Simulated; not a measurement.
# La2B6Re2, r2SCAN: a self-consistent calculation at fixed positions

Program: an electronic-structure code (development build), plane waves with its own PAW datasets. The cell is a slab in vacuum. It was generated, and needn't be a real material.

## Input

Lengths are in Å, energies in eV and positions fractional. Keys for the starting density, mixing and convergence are left out.

```yaml
crystal:
  lattice:
    - [5.246437, 0.0, 0.0]
    - [2.608699, 4.627499, 0.0]
    - [0.0, 0.0, 17.820839]
  atoms:
    - { symbol: La, position: [0.677175, 0.678931, 0.038611] }
    - { symbol: La, position: [0.335702, 0.359376, 0.193946] }
    - { symbol: B, position: [0.229924, 0.558436, 0.032851] }
    - { symbol: B, position: [0.427365, 0.789036, 0.186548] }
    - { symbol: B, position: [0.243053, 0.231501, 0.040377] }
    - { symbol: B, position: [0.766932, 0.466713, 0.187098] }
    - { symbol: B, position: [0.523737, 0.240641, 0.032661] }
    - { symbol: B, position: [0.773881, 0.792903, 0.188665] }
    - { symbol: Re, position: [0.966861, 0.059775, 0.262302] }
    - { symbol: Re, position: [0.979069, 0.037285, 0.112377] }
kpoints:
  mp_grid: { grid: [4, 4, 1], shift: [0.0, 0.5, 0.0] }
magnetization:
  spin_polarized: false
scf:
  occupations: { method: fermi_dirac }
  lower_state_search: "off"
hamiltonian:
  pseudopotentials: { kind: paw }
  xc: r2scan
basis:
  ecutwfc: 500
```

## Result

- Free energy: -35224.1164 eV per cell, -3522.4116 eV per atom (its zero depends on the PAW datasets)
- Energy extrapolated to zero smearing: -35223.9995 eV per cell
- Valence electrons: 70
- k-points at the start of the run: 8
- Spin: not polarised

Electrons near each atom are the smooth valence density's integral over a sphere (radii in Å: La 1.40, B 1.15, Re 1.40). The spheres may overlap, only waves up to 11 Å⁻¹ are summed, and the values aren't ionic charges.

| Atom | Electrons |
|---|---|
| La 1 | 8.32 |
| La 2 | 8.37 |
| B 3 | 3.00 |
| B 4 | 2.92 |
| B 5 | 3.23 |
| B 6 | 3.10 |
| B 7 | 3.28 |
| B 8 | 2.91 |
| Re 9 | 13.49 |
| Re 10 | 13.48 |

Long-wave Fourier components of the smooth valence density, as its integral over the cell times exp(-iG·r), in electrons:

| h k l | d, Å | Re | Im |
|---|---|---|---|
| 0 0 1 | 17.821 | 36.1 | -46.9 |
| 0 0 2 | 8.910 | -8.72 | -32.0 |
| 0 0 3 | 5.940 | -5.87 | -1.71 |
| 0 1 0 | 4.628 | 11.8 | -5.81 |
| 1 0 0 | 4.570 | 12.7 | 3.41 |
| 1 1 0 | 4.558 | 13.3 | -1.40 |
| 0 1 1 | 4.479 | -5.06 | -11.4 |
| 0 1 -1 | 4.479 | 7.84 | 11.7 |
| 0 0 4 | 4.455 | 9.24 | -4.36 |
| 1 0 1 | 4.427 | 3.11 | -10.5 |
| 1 0 -1 | 4.427 | -0.15 | 14.5 |
| 1 1 1 | 4.416 | 0.83 | -14.4 |
| 1 1 -1 | 4.416 | 1.64 | 12.4 |
| 0 1 2 | 4.107 | -9.68 | 2.72 |

This state isn't known to be the ground state.
